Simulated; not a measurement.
# La3Mg3Tl3, RPBE: a self-consistent calculation at fixed positions

Program: an electronic-structure code (development build), plane waves with its own PAW datasets. The cell is strained, with displaced atoms. It was generated, and needn't be a real material.

## Input

Lengths are in Å, energies in eV and positions fractional. Keys for the starting density, mixing and convergence are left out.

```yaml
crystal:
  lattice:
    - [7.912505, -0.00815, -0.023661]
    - [-3.963311, 6.850819, 0.045247]
    - [-0.014471, 0.023599, 4.794963]
  atoms:
    - { symbol: La, position: [0.421898, 0.998772, 0.991247] }
    - { symbol: La, position: [0.579172, 0.573611, 0.004732] }
    - { symbol: La, position: [0.99752, 0.418884, 0.995149] }
    - { symbol: Mg, position: [0.761031, 0.002112, 0.500741] }
    - { symbol: Mg, position: [0.24003, 0.244827, 0.495564] }
    - { symbol: Mg, position: [0.003729, 0.756792, 0.500065] }
    - { symbol: Tl, position: [0.004969, 0.002782, 0.003794] }
    - { symbol: Tl, position: [0.665664, 0.334763, 0.516516] }
    - { symbol: Tl, position: [0.330976, 0.675425, 0.505718] }
kpoints:
  mp_grid: { grid: [3, 3, 4], shift: [0.0, 0.5, 0.5] }
magnetization:
  spin_polarized: false
scf:
  occupations: { method: fermi_dirac }
  lower_state_search: "off"
hamiltonian:
  pseudopotentials: { kind: paw }
  xc: rpbe
basis:
  ecutwfc: 420
```

## Result

- Free energy: -58939.5863 eV per cell, -6548.8429 eV per atom (its zero depends on the PAW datasets)
- Energy extrapolated to zero smearing: -58939.5335 eV per cell
- Valence electrons: 102
- k-points at the start of the run: 18
- Spin: not polarised

Electrons near each atom are the smooth valence density's integral over a sphere (radii in Å: La 1.40, Mg 1.40, Tl 1.40). The spheres may overlap, only waves up to 11 Å⁻¹ are summed, and the values aren't ionic charges.

| Atom | Electrons |
|---|---|
| La 1 | 8.18 |
| La 2 | 8.17 |
| La 3 | 8.18 |
| Mg 4 | 8.85 |
| Mg 5 | 8.86 |
| Mg 6 | 8.87 |
| Tl 7 | 11.43 |
| Tl 8 | 11.46 |
| Tl 9 | 11.45 |

Long-wave Fourier components of the smooth valence density, as its integral over the cell times exp(-iG·r), in electrons:

| h k l | d, Å | Re | Im |
|---|---|---|---|
| 1 -1 0 | 6.857 | 2.50 | -0.62 |
| 0 1 0 | 6.846 | 3.49 | -0.28 |
| 1 0 0 | 6.845 | 3.68 | -0.51 |
| 0 0 1 | 4.795 | -14.1 | 1.37 |
| 1 -2 0 | 3.957 | 11.8 | 6.68 |
| 2 -1 0 | 3.956 | 12.7 | -3.77 |
| 1 1 0 | 3.950 | 13.2 | 3.73 |
| 1 -1 -1 | 3.948 | 4.60 | 1.54 |
| 0 1 1 | 3.946 | 4.83 | -1.03 |
| 1 0 -1 | 3.928 | 4.81 | 0.96 |
| 1 0 1 | 3.927 | 3.71 | -0.63 |
| 1 -1 1 | 3.911 | 5.68 | -1.81 |
| 0 1 -1 | 3.909 | 3.90 | -0.08 |
| 2 -2 0 | 3.428 | 3.51 | -0.22 |

This state isn't known to be the ground state.
